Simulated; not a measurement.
# C2B4Li4, r2SCAN: a self-consistent calculation at fixed positions

Program: an electronic-structure code (development build), plane waves with its own PAW datasets. The cell is strained, with displaced atoms. It was generated, and needn't be a real material.

## Input

Lengths are in Å, energies in eV and positions fractional. Keys for the starting density, mixing and convergence are left out.

```yaml
crystal:
  lattice:
    - [4.262509, -0.101378, -0.022949]
    - [-0.101378, 3.940601, 0.211893]
    - [-0.039398, 0.363769, 7.141847]
  atoms:
    - { symbol: C, position: [0.005009, 0.493315, 0.230236] }
    - { symbol: C, position: [0.529419, 0.9978, 0.781309] }
    - { symbol: B, position: [0.260715, 0.530242, 0.034668] }
    - { symbol: B, position: [0.514257, 0.764913, 0.962623] }
    - { symbol: B, position: [0.767162, 0.490018, 0.04392] }
    - { symbol: B, position: [0.49962, 0.212152, 0.942419] }
    - { symbol: Li, position: [0.01104, 0.050093, 0.502926] }
    - { symbol: Li, position: [0.479746, 0.538717, 0.522491] }
    - { symbol: Li, position: [0.498032, 0.969467, 0.221933] }
    - { symbol: Li, position: [0.032438, 0.519044, 0.78167] }
kpoints:
  mp_grid: { grid: [4, 5, 3], shift: [0.5, 0.5, 0.5] }
magnetization:
  spin_polarized: false
scf:
  occupations: { method: fermi_dirac, width: 0.033 }
  lower_state_search: "off"
hamiltonian:
  pseudopotentials: { kind: paw }
  xc: r2scan
basis:
  ecutwfc: 500
```

## Result

- Free energy: -1943.9434 eV per cell, -194.3943 eV per atom (its zero depends on the PAW datasets)
- Energy extrapolated to zero smearing: -1943.9382 eV per cell
- Valence electrons: 32
- k-points at the start of the run: 30
- Spin: not polarised

Electrons near each atom are the smooth valence density's integral over a sphere (radii in Å: C 1.06, B 1.15, Li 1.40). The spheres may overlap, only waves up to 11 Å⁻¹ are summed, and the values aren't ionic charges.

| Atom | Electrons |
|---|---|
| C 1 | 3.57 |
| C 2 | 3.94 |
| B 3 | 3.36 |
| B 4 | 4.07 |
| B 5 | 3.28 |
| B 6 | 3.51 |
| Li 7 | 2.50 |
| Li 8 | 2.42 |
| Li 9 | 2.90 |
| Li 10 | 2.88 |

Long-wave Fourier components of the smooth valence density, as its integral over the cell times exp(-iG·r), in electrons:

| h k l | d, Å | Re | Im |
|---|---|---|---|
| 0 0 1 | 7.112 | 7.15 | 0.60 |
| 1 0 0 | 4.258 | -3.97 | -0.27 |
| 0 1 0 | 3.921 | -3.11 | 0.71 |
| 1 0 -1 | 3.665 | -3.51 | 3.51 |
| 1 0 1 | 3.642 | -3.77 | -2.51 |
| 0 1 1 | 3.596 | -2.47 | 3.05 |
| 0 0 2 | 3.556 | 0.77 | 0.16 |
| 0 1 -1 | 3.292 | -2.50 | -1.46 |
| 1 -1 0 | 2.957 | -5.52 | 2.37 |
| 1 1 0 | 2.817 | -4.53 | -0.46 |
| 1 -1 -1 | 2.815 | -5.06 | -0.91 |
| 0 1 2 | 2.782 | -1.31 | 1.33 |
| 1 0 -2 | 2.739 | -1.95 | 0.32 |
| 1 0 2 | 2.720 | -1.84 | -0.89 |

This state isn't known to be the ground state.
